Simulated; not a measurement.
# Th2, BLYP with spin-orbit coupling: a self-consistent calculation at fixed positions

Program: an electronic-structure code (development build), plane waves with its own PAW datasets. The cell is a known structure type with other elements put in, at an estimated volume. It was generated, and needn't be a real material.

## Input

Lengths are in Å, energies in eV and positions fractional. Keys for the starting density, mixing and convergence are left out.

```yaml
crystal:
  lattice:
    - [2.128492, 3.686654, 0.0]
    - [-2.128492, 3.686654, 0.0]
    - [0.0, 0.0, 7.006539]
  atoms:
    - { symbol: Th, position: [0.3333, 0.3334, 0.25] }
    - { symbol: Th, position: [0.6666, 0.6667, 0.75] }
kpoints:
  mp_grid: { grid: [5, 5, 3], shift: [0.0, 0.0, 0.0] }
magnetization:
  noncollinear: true
  spin_orbit: true
scf:
  occupations: { method: methfessel_paxton, width: 0.0927 }
hamiltonian:
  pseudopotentials: { kind: paw_fr }
  xc: blyp
basis:
  ecutwfc: 420
```

## Result

- Free energy: -26677.2773 eV per cell, -13338.6386 eV per atom (its zero depends on the PAW datasets)
- Energy extrapolated to zero smearing: -26677.2768 eV per cell
- Valence electrons: 24
- k-points at the start of the run: 18
- Spin: spinor wavefunctions, with every site's spin moment under 0.01 μB

Electrons near each atom are the smooth valence density's integral over a sphere (radii in Å: Th 1.40). The spheres may overlap, only waves up to 11 Å⁻¹ are summed, and the values aren't ionic charges.

| Atom | Electrons |
|---|---|
| Th 1 | 8.32 |
| Th 2 | 8.32 |

Long-wave Fourier components of the smooth valence density, as its integral over the cell times exp(-iG·r), in electrons:

| h k l | d, Å | Re | Im |
|---|---|---|---|
| 0 1 0 | 3.687 | -5.32 | 0.00 |
| 1 0 0 | 3.687 | -5.32 | 0.00 |
| 1 1 0 | 3.687 | -5.32 | 0.00 |
| 0 0 2 | 3.503 | -9.78 | 0.00 |
| 0 1 1 | 3.263 | -7.44 | 0.00 |
| 0 1 -1 | 3.263 | 7.44 | 0.00 |
| 1 0 1 | 3.263 | -7.44 | 0.00 |
| 1 0 -1 | 3.263 | 7.44 | 0.00 |
| 1 1 1 | 3.263 | 7.44 | 0.00 |
| 1 1 -1 | 3.263 | -7.44 | 0.00 |
| 0 1 2 | 2.539 | 2.68 | 0.00 |
| 0 1 -2 | 2.539 | 2.68 | 0.00 |
| 1 0 2 | 2.539 | 2.68 | 0.00 |
| 1 0 -2 | 2.539 | 2.68 | 0.00 |

This state isn't known to be the ground state.
